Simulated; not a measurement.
# S4Tl3Ta, r2SCAN: a self-consistent calculation at fixed positions

Program: an electronic-structure code (development build), plane waves with its own PAW datasets. The cell is strained, with displaced atoms. It was generated, and needn't be a real material.

## Input

Lengths are in Å, energies in eV and positions fractional. Keys for the starting density, mixing and convergence are left out.

```yaml
crystal:
  lattice:
    - [-3.823856, 3.806783, 3.931793]
    - [3.784716, -3.918855, 4.004725]
    - [3.934561, 4.029559, -4.043865]
  atoms:
    - { symbol: S, position: [0.359807, 0.358549, 0.357434] }
    - { symbol: S, position: [0.617367, 0.015567, 0.978174] }
    - { symbol: S, position: [0.010116, 0.994922, 0.649831] }
    - { symbol: S, position: [0.010435, 0.634136, 0.013052] }
    - { symbol: Tl, position: [0.003353, 0.481247, 0.494804] }
    - { symbol: Tl, position: [0.471732, 0.999606, 0.489616] }
    - { symbol: Tl, position: [0.498529, 0.490169, 0.980052] }
    - { symbol: Ta, position: [0.986137, 0.003289, 0.999579] }
kpoints:
  mp_grid: { grid: [4, 3, 3], shift: [0.0, 0.5, 0.0] }
magnetization:
  spin_polarized: false
scf:
  occupations: { method: gaussian, width: 0.0238 }
  lower_state_search: "off"
hamiltonian:
  pseudopotentials: { kind: paw }
  xc: r2scan
basis:
  ecutwfc: 500
```

## Result

- Free energy: -47948.3217 eV per cell, -5993.5402 eV per atom (its zero depends on the PAW datasets)
- Energy extrapolated to zero smearing: -47948.3217 eV per cell
- Valence electrons: 76
- k-points at the start of the run: 19
- Spin: not polarised

Electrons near each atom are the smooth valence density's integral over a sphere (radii in Å: S 1.32, Tl 1.40, Ta 1.40). The spheres may overlap, only waves up to 11 Å⁻¹ are summed, and the values aren't ionic charges.

| Atom | Electrons |
|---|---|
| S 1 | 5.23 |
| S 2 | 5.23 |
| S 3 | 5.22 |
| S 4 | 5.18 |
| Tl 5 | 11.15 |
| Tl 6 | 11.15 |
| Tl 7 | 11.13 |
| Ta 8 | 10.87 |

Long-wave Fourier components of the smooth valence density, as the integral over the cell of the density times exp(-iG·r), in electrons:

| h k l | d, Å | Re | Im |
|---|---|---|---|
| 0 1 -1 | 5.654 | 3.02 | 0.16 |
| 0 0 1 | 5.576 | 3.40 | 0.73 |
| 1 0 -1 | 5.558 | 3.17 | 3.75 |
| 0 1 0 | 5.506 | 3.16 | -2.50 |
| 1 0 0 | 5.497 | 2.82 | -2.35 |
| 1 -1 0 | 5.421 | 2.11 | -0.82 |
| 1 1 -1 | 3.967 | 25.1 | 1.60 |
| 1 -1 1 | 3.916 | 23.5 | 2.37 |
| 1 -1 -1 | 3.858 | 23.9 | -1.24 |
| 1 1 -2 | 3.274 | -2.09 | 6.12 |
| 0 1 -2 | 3.263 | -2.91 | 5.96 |
| 1 0 -2 | 3.228 | -1.60 | 9.44 |
| 0 2 -1 | 3.221 | -1.15 | -10.2 |
| 1 1 0 | 3.192 | -1.87 | 6.24 |

This state isn't known to be the ground state.
